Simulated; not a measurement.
# O8Hg4, a composed functional: a self-consistent calculation at fixed positions

Program: an electronic-structure code (development build), plane waves with its own PAW datasets. The cell is a known structure type with other elements put in, at an estimated volume. It was generated, and needn't be a real material.

## Input

Lengths are in Å, energies in eV and positions fractional. Keys for the starting density, mixing and convergence are left out.

```yaml
crystal:
  lattice:
    - [6.139527, 0.0, 0.0]
    - [0.0, 6.212807, 0.0]
    - [-2.981676, 0.0, 5.459712]
  atoms:
    - { symbol: O, position: [0.453, 0.402, 0.256] }
    - { symbol: O, position: [0.547, 0.902, 0.244] }
    - { symbol: O, position: [0.547, 0.598, 0.744] }
    - { symbol: O, position: [0.453, 0.098, 0.756] }
    - { symbol: Hg, position: [0.238, 0.1286, 0.9848] }
    - { symbol: Hg, position: [0.762, 0.6286, 0.5152] }
    - { symbol: Hg, position: [0.762, 0.8714, 0.0152] }
    - { symbol: Hg, position: [0.238, 0.3714, 0.4848] }
    - { symbol: O, position: [0.994, 0.165, 0.172] }
    - { symbol: O, position: [0.006, 0.665, 0.328] }
    - { symbol: O, position: [0.006, 0.835, 0.828] }
    - { symbol: O, position: [0.994, 0.335, 0.672] }
kpoints:
  mp_grid: { grid: [4, 3, 4], shift: [0.5, 0.5, 0.5] }
magnetization:
  spin_polarized: false
scf:
  occupations: { method: fermi_dirac }
  lower_state_search: "off"
hamiltonian:
  pseudopotentials: { kind: paw }
  xc: { exchange: r2scan, correlation: pbe }
basis:
  ecutwfc: 500
```

## Result

- Free energy: -59824.3917 eV per cell, -4985.3660 eV per atom (its zero depends on the PAW datasets)
- Energy extrapolated to zero smearing: -59824.2069 eV per cell
- Valence electrons: 128
- k-points at the start of the run: 16
- Spin: not polarised

Electrons near each atom are the smooth valence density's integral over a sphere (radii in Å: O 0.95, Hg 1.40). The spheres may overlap, only waves up to 11 Å⁻¹ are summed, and the values aren't ionic charges.

| Atom | Electrons |
|---|---|
| O 1 | 5.39 |
| O 2 | 5.39 |
| O 3 | 5.39 |
| O 4 | 5.39 |
| Hg 5 | 18.38 |
| Hg 6 | 18.38 |
| Hg 7 | 18.38 |
| Hg 8 | 18.38 |
| O 9 | 5.44 |
| O 10 | 5.44 |
| O 11 | 5.44 |
| O 12 | 5.44 |

Long-wave Fourier components of the smooth valence density, as its integral over the cell times exp(-iG·r), in electrons:

| h k l | d, Å | Re | Im |
|---|---|---|---|
| 1 0 0 | 5.388 | 5.98 | 0.00 |
| 0 1 1 | 4.101 | 46.8 | 0.00 |
| 0 1 -1 | 4.101 | 46.8 | 0.00 |
| 1 1 0 | 4.071 | -45.8 | 0.00 |
| 1 -1 0 | 4.071 | 45.8 | 0.00 |
| 1 1 -1 | 4.039 | -1.77 | 0.00 |
| 1 -1 -1 | 4.039 | -1.77 | 0.00 |
| 1 0 -2 | 3.109 | 0.39 | 0.00 |
| 0 2 0 | 3.106 | -5.03 | 0.00 |
| 1 1 1 | 2.812 | 13.3 | 0.00 |
| 1 -1 1 | 2.812 | 13.3 | 0.00 |
| 1 1 -2 | 2.780 | -18.0 | 0.00 |
| 1 -1 -2 | 2.780 | 18.0 | 0.00 |
| 2 1 -1 | 2.752 | -20.2 | 0.00 |

This state isn't known to be the ground state.
